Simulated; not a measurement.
# Si3BOs4, r2SCAN: a self-consistent calculation at fixed positions

Program: an electronic-structure code (development build), plane waves with its own PAW datasets. The cell is a crystal's, with a point defect. It was generated, and needn't be a real material.

## Input

Lengths are in Å, energies in eV and positions fractional. Keys for the starting density, mixing and convergence are left out.

```yaml
crystal:
  lattice:
    - [4.625611, 0.053031, -0.03408]
    - [0.053031, 4.614833, -0.025879]
    - [-0.03408, -0.025879, 4.618247]
  atoms:
    - { symbol: Si, position: [0.813624, 0.835477, 0.818962] }
    - { symbol: Si, position: [0.677053, 0.150585, 0.336701] }
    - { symbol: Si, position: [0.345228, 0.642755, 0.166798] }
    - { symbol: B, position: [0.196813, 0.356255, 0.665658] }
    - { symbol: Os, position: [0.186186, 0.150524, 0.143639] }
    - { symbol: Os, position: [0.39202, 0.829711, 0.65124] }
    - { symbol: Os, position: [0.642497, 0.320308, 0.862583] }
    - { symbol: Os, position: [0.846313, 0.682162, 0.371455] }
kpoints:
  mp_grid: { grid: [4, 4, 4], shift: [0.0, 0.5, 0.5] }
magnetization:
  spin_polarized: false
scf:
  occupations: { method: gaussian, width: 0.058 }
  lower_state_search: "off"
hamiltonian:
  pseudopotentials: { kind: paw }
  xc: r2scan
basis:
  ecutwfc: 500
```

## Result

- Free energy: -47662.1959 eV per cell, -5957.7745 eV per atom (its zero depends on the PAW datasets)
- Energy extrapolated to zero smearing: -47662.1932 eV per cell
- Valence electrons: 79
- k-points at the start of the run: 32
- Spin: not polarised

Electrons near each atom are the smooth valence density's integral over a sphere (radii in Å: Si 1.40, B 1.15, Os 1.40). The spheres may overlap, only waves up to 11 Å⁻¹ are summed, and the values aren't ionic charges.

| Atom | Electrons |
|---|---|
| Si 1 | 4.87 |
| Si 2 | 4.44 |
| Si 3 | 4.31 |
| B 4 | 2.61 |
| Os 5 | 15.25 |
| Os 6 | 15.56 |
| Os 7 | 15.44 |
| Os 8 | 15.52 |

Long-wave Fourier components of the smooth valence density, as its integral over the cell times exp(-iG·r), in electrons:

| h k l | d, Å | Re | Im |
|---|---|---|---|
| 1 0 0 | 4.624 | -6.36 | 1.07 |
| 0 0 1 | 4.618 | -0.19 | 0.74 |
| 0 1 0 | 4.614 | 2.65 | 1.24 |
| 1 1 0 | 3.304 | -3.86 | -11.3 |
| 1 0 -1 | 3.292 | 0.81 | 13.5 |
| 0 1 -1 | 3.282 | 0.96 | -19.0 |
| 0 1 1 | 3.246 | 0.68 | -21.0 |
| 1 0 1 | 3.244 | -3.12 | -18.6 |
| 1 -1 0 | 3.229 | 1.73 | -12.7 |
| 1 1 -1 | 2.711 | 7.28 | -13.7 |
| 1 1 1 | 2.664 | 8.02 | 14.1 |
| 1 -1 -1 | 2.650 | 7.65 | 12.8 |
| 1 -1 1 | 2.643 | 0.52 | -18.6 |
| 2 0 0 | 2.312 | -8.09 | 1.26 |

This state isn't known to be the ground state.
